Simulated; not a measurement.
# NaZn4As3Pd, PBE: a self-consistent calculation at fixed positions

Program: an electronic-structure code (development build), plane waves with its own PAW datasets. The cell is a crystal's, with a point defect. It was generated, and needn't be a real material.

## Input

Lengths are in Å, energies in eV and positions fractional. Keys for the starting density, mixing and convergence are left out.

```yaml
crystal:
  lattice:
    - [2.198681, 3.781015, -0.03973]
    - [-2.211685, 3.788523, -0.049734]
    - [0.030616, -2.658875, 11.23499]
  atoms:
    - { symbol: Na, position: [0.489375, 0.468515, 0.481679] }
    - { symbol: Zn, position: [0.138346, 0.103731, 0.266044] }
    - { symbol: Zn, position: [0.912241, 0.913296, 0.724457] }
    - { symbol: Zn, position: [0.331207, 0.265324, 0.911764] }
    - { symbol: Zn, position: [0.74933, 0.668056, 0.116094] }
    - { symbol: As, position: [0.271751, 0.158188, 0.693145] }
    - { symbol: As, position: [0.731221, 0.733443, 0.302184] }
    - { symbol: As, position: [0.012402, 0.968381, 0.964706] }
    - { symbol: Pd, position: [0.748492, 0.47998, 0.825531] }
kpoints:
  mp_grid: { grid: [5, 5, 2], shift: [0.5, 0.0, 0.0] }
magnetization:
  spin_polarized: false
scf:
  occupations: { method: fermi_dirac }
  lower_state_search: "off"
hamiltonian:
  pseudopotentials: { kind: paw }
  xc: pbe
basis:
  ecutwfc: 420
```

## Result

- Free energy: -36303.2400 eV per cell, -4033.6933 eV per atom (its zero depends on the PAW datasets)
- Energy extrapolated to zero smearing: -36303.2154 eV per cell
- Valence electrons: 120
- k-points at the start of the run: 26
- Spin: not polarised

Electrons near each atom are the smooth valence density's integral over a sphere (radii in Å: Na 1.40, Zn 1.40, As 1.40, Pd 1.40). The spheres may overlap, only waves up to 11 Å⁻¹ are summed, and the values aren't ionic charges.

| Atom | Electrons |
|---|---|
| Na 1 | 8.20 |
| Zn 2 | 11.23 |
| Zn 3 | 11.50 |
| Zn 4 | 11.53 |
| Zn 5 | 11.28 |
| As 6 | 14.16 |
| As 7 | 14.39 |
| As 8 | 14.06 |
| Pd 9 | 17.43 |

Long-wave Fourier components of the smooth valence density, as its integral over the cell times exp(-iG·r), in electrons:

| h k l | d, Å | Re | Im |
|---|---|---|---|
| 0 0 1 | 11.203 | 19.2 | 15.8 |
| 0 0 2 | 5.601 | -24.5 | 17.4 |
| 0 1 0 | 3.785 | 5.81 | -1.07 |
| 1 0 0 | 3.777 | 10.7 | 11.2 |
| 1 1 -1 | 3.770 | 8.31 | -12.7 |
| 0 0 3 | 3.734 | 9.34 | 5.87 |
| 0 1 -1 | 3.734 | -16.8 | -1.01 |
| 1 0 -1 | 3.717 | 5.19 | 3.48 |
| 1 1 0 | 3.673 | -12.3 | -17.7 |
| 1 1 -2 | 3.482 | 19.8 | 11.4 |
| 1 0 1 | 3.456 | 20.7 | 8.23 |
| 0 1 1 | 3.454 | 23.4 | 1.84 |
| 0 1 -2 | 3.341 | -14.6 | 6.79 |
| 1 0 -2 | 3.323 | -4.78 | -7.35 |

This state isn't known to be the ground state.
